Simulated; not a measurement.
# Ba2Hg4Ge4, a composed functional: a self-consistent calculation at fixed positions

Program: an electronic-structure code (development build), plane waves with its own PAW datasets. The cell is a known structure type with other elements put in, then strained and with its atoms displaced. It was generated, and needn't be a real material.

## Input

Lengths are in Å, energies in eV and positions fractional. Keys for the starting density, mixing and convergence are left out.

```yaml
crystal:
  lattice:
    - [4.764036, -0.003283, -0.001679]
    - [-0.003283, 4.763896, 0.008292]
    - [-0.003927, 0.019396, 11.111395]
  atoms:
    - { symbol: Ba, position: [0.238802, 0.254534, 0.74865] }
    - { symbol: Ba, position: [0.746193, 0.744755, 0.250899] }
    - { symbol: Hg, position: [0.246852, 0.245151, 0.134436] }
    - { symbol: Hg, position: [0.750907, 0.751735, 0.868173] }
    - { symbol: Hg, position: [0.749184, 0.242947, 0.497468] }
    - { symbol: Hg, position: [0.2497, 0.752989, 0.503066] }
    - { symbol: Ge, position: [0.251215, 0.248144, 0.378523] }
    - { symbol: Ge, position: [0.757443, 0.750233, 0.621567] }
    - { symbol: Ge, position: [0.741425, 0.243783, 0.003002] }
    - { symbol: Ge, position: [0.246596, 0.757757, 0.998871] }
kpoints:
  mp_grid: { grid: [4, 4, 2], shift: [0.5, 0.0, 0.5] }
magnetization:
  spin_polarized: false
scf:
  occupations: { method: gaussian, width: 0.0387 }
  lower_state_search: "off"
hamiltonian:
  pseudopotentials: { kind: paw }
  xc: { exchange: r2scan, correlation: pbesol }
basis:
  ecutwfc: 500
```

## Result

- Free energy: -84553.3074 eV per cell, -8455.3307 eV per atom (its zero depends on the PAW datasets)
- Energy extrapolated to zero smearing: -84553.3049 eV per cell
- Valence electrons: 156
- k-points at the start of the run: 16
- Spin: not polarised

Electrons near each atom are the smooth valence density's integral over a sphere (radii in Å: Ba 1.40, Hg 1.40, Ge 1.40). The spheres may overlap, only waves up to 11 Å⁻¹ are summed, and the values aren't ionic charges.

| Atom | Electrons |
|---|---|
| Ba 1 | 7.38 |
| Ba 2 | 7.39 |
| Hg 3 | 18.70 |
| Hg 4 | 18.69 |
| Hg 5 | 18.72 |
| Hg 6 | 18.72 |
| Ge 7 | 12.95 |
| Ge 8 | 12.95 |
| Ge 9 | 12.78 |
| Ge 10 | 12.78 |

Long-wave Fourier components of the smooth valence density, as its integral over the cell times exp(-iG·r), in electrons:

| h k l | d, Å | Re | Im |
|---|---|---|---|
| 0 0 1 | 11.111 | -5.31 | -0.30 |
| 0 0 2 | 5.556 | 42.8 | -0.39 |
| 1 0 0 | 4.764 | 0.73 | -0.01 |
| 0 1 0 | 4.764 | 2.51 | 0.02 |
| 0 1 1 | 4.384 | -28.7 | -0.10 |
| 1 0 -1 | 4.380 | 26.9 | -0.61 |
| 1 0 1 | 4.377 | -27.7 | 1.03 |
| 0 1 -1 | 4.373 | 29.4 | 0.50 |
| 0 0 3 | 3.704 | -16.5 | 0.33 |
| 0 1 2 | 3.623 | -4.78 | 0.30 |
| 1 0 -2 | 3.618 | 7.10 | 1.20 |
| 1 0 2 | 3.615 | -8.35 | -0.34 |
| 0 1 -2 | 3.610 | 8.84 | 0.63 |
| 1 -1 0 | 3.371 | 8.04 | -1.00 |

This state isn't known to be the ground state.
